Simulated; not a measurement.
# In2Te2S, PBE: a self-consistent calculation at fixed positions

Program: an electronic-structure code (development build), plane waves with its own PAW datasets. The cell is a known structure type with other elements put in, at an estimated volume, with no exact symmetry. It was generated, and needn't be a real material.

## Input

Lengths are in Å, energies in eV and positions fractional. Keys for the starting density, mixing and convergence are left out.

```yaml
crystal:
  lattice:
    - [4.16319555, -0.02140461, 0.0068434]
    - [-2.10013432, 3.6171406, -0.01803588]
    - [-2.07179636, 1.17343923, 9.68427635]
  atoms:
    - { symbol: In, position: [0.126156, 0.907299, 0.32163] }
    - { symbol: In, position: [0.878963, 0.108678, 0.676974] }
    - { symbol: Te, position: [0.708449, 0.274719, 0.157905] }
    - { symbol: Te, position: [0.294966, 0.683672, 0.835732] }
    - { symbol: S, position: [0.506101, 0.492525, 0.503983] }
kpoints:
  mp_grid: { grid: [5, 5, 2], shift: [0.0, 0.5, 0.5] }
magnetization:
  spin_polarized: false
scf:
  occupations: { method: fermi_dirac }
  lower_state_search: "off"
hamiltonian:
  pseudopotentials: { kind: paw }
  xc: pbe
basis:
  ecutwfc: 420
```

## Result

- Free energy: -26058.8744 eV per cell, -5211.7749 eV per atom (its zero depends on the PAW datasets)
- Energy extrapolated to zero smearing: -26058.8512 eV per cell
- Valence electrons: 64
- k-points at the start of the run: 25
- Spin: not polarised

Electrons near each atom are the smooth valence density's integral over a sphere (radii in Å: In 1.40, Te 1.40, S 1.32). The spheres may overlap, only waves up to 11 Å⁻¹ are summed, and the values aren't ionic charges.

| Atom | Electrons |
|---|---|
| In 1 | 11.32 |
| In 2 | 11.36 |
| Te 3 | 14.10 |
| Te 4 | 14.13 |
| S 5 | 5.17 |

Long-wave Fourier components of the smooth valence density, as its integral over the cell times exp(-iG·r), in electrons:

| h k l | d, Å | Re | Im |
|---|---|---|---|
| 0 0 1 | 9.692 | -0.24 | 0.41 |
| 0 0 2 | 4.846 | -19.3 | -0.78 |
| 1 -1 -1 | 3.591 | 10.6 | 0.62 |
| 0 1 0 | 3.582 | 4.40 | -1.64 |
| 1 0 0 | 3.562 | 3.07 | -0.01 |
| 1 -1 0 | 3.520 | -11.8 | 2.35 |
| 0 1 1 | 3.494 | -13.9 | -3.12 |
| 1 0 -1 | 3.486 | -11.7 | 0.46 |
| 0 1 -1 | 3.241 | 2.13 | 2.49 |
| 1 -1 -2 | 3.233 | 5.69 | -3.54 |
| 0 0 3 | 3.231 | -7.09 | -0.76 |
| 1 0 1 | 3.217 | 1.45 | 0.10 |
| 1 -1 1 | 3.084 | -34.5 | 1.82 |
| 1 0 -2 | 3.056 | -32.1 | 1.07 |

This state isn't known to be the ground state.
